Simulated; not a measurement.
# Si2AgB4N4, r2SCAN: a self-consistent calculation at fixed positions

Program: an electronic-structure code (development build), plane waves with its own PAW datasets. The cell is a stack of two films. It was generated, and needn't be a real material.

## Input

Lengths are in Å, energies in eV and positions fractional. Keys for the starting density, mixing and convergence are left out.

```yaml
crystal:
  lattice:
    - [5.173214, 0.051383, -0.098783]
    - [0.027445, 2.711735, -0.018105]
    - [-0.149841, -0.051417, 7.880308]
  atoms:
    - { symbol: Si, position: [0.795868, 0.917132, 0.339307] }
    - { symbol: Si, position: [0.221092, 0.903687, 0.34604] }
    - { symbol: Ag, position: [0.509176, 0.408197, 0.117294] }
    - { symbol: B, position: [0.483857, 0.845269, 0.641412] }
    - { symbol: B, position: [0.495826, 0.339416, 0.872536] }
    - { symbol: B, position: [0.003844, 0.341411, 0.568539] }
    - { symbol: B, position: [0.004407, 0.825138, 0.803063] }
    - { symbol: "N", position: [0.858064, 0.845049, 0.648058] }
    - { symbol: "N", position: [0.872207, 0.357545, 0.882142] }
    - { symbol: "N", position: [0.355601, 0.34222, 0.574617] }
    - { symbol: "N", position: [0.37203, 0.854412, 0.793868] }
kpoints:
  mp_grid: { grid: [4, 7, 3], shift: [0.5, 0.0, 0.5] }
magnetization:
  spin_polarized: false
scf:
  occupations: { method: fermi_dirac }
  lower_state_search: "off"
hamiltonian:
  pseudopotentials: { kind: paw }
  xc: r2scan
basis:
  ecutwfc: 500
```

## Result

- Free energy: -11041.3948 eV per cell, -1003.7632 eV per atom (its zero depends on the PAW datasets)
- Energy extrapolated to zero smearing: -11041.3480 eV per cell
- Valence electrons: 59
- k-points at the start of the run: 42
- Spin: not polarised

Electrons near each atom are the smooth valence density's integral over a sphere (radii in Å: Si 1.40, Ag 1.40, B 1.15, N 1.02). The spheres may overlap, only waves up to 11 Å⁻¹ are summed, and the values aren't ionic charges.

| Atom | Electrons |
|---|---|
| Si 1 | 3.49 |
| Si 2 | 3.46 |
| Ag 3 | 18.44 |
| B 4 | 4.24 |
| B 5 | 3.41 |
| B 6 | 3.12 |
| B 7 | 3.84 |
| N 8 | 5.27 |
| N 9 | 4.90 |
| N 10 | 5.14 |
| N 11 | 5.45 |

Long-wave Fourier components of the smooth valence density, as its integral over the cell times exp(-iG·r), in electrons:

| h k l | d, Å | Re | Im |
|---|---|---|---|
| 0 0 1 | 7.875 | 6.03 | 3.60 |
| 1 0 0 | 5.170 | -14.9 | 0.53 |
| 1 0 -1 | 4.399 | -11.7 | -6.05 |
| 1 0 1 | 4.248 | -10.4 | 12.5 |
| 0 0 2 | 3.938 | -2.41 | -12.3 |
| 1 0 -2 | 3.191 | -0.73 | -14.2 |
| 1 0 2 | 3.077 | -1.06 | 13.9 |
| 0 1 0 | 2.711 | -8.63 | -5.66 |
| 0 0 3 | 2.625 | -7.91 | -3.52 |
| 2 0 0 | 2.585 | 12.5 | 11.1 |
| 0 1 -1 | 2.574 | -2.21 | -12.0 |
| 0 1 1 | 2.554 | -13.5 | 1.69 |
| 2 0 -1 | 2.484 | 18.0 | 2.76 |
| 2 0 1 | 2.429 | -0.52 | -7.33 |

This state isn't known to be the ground state.
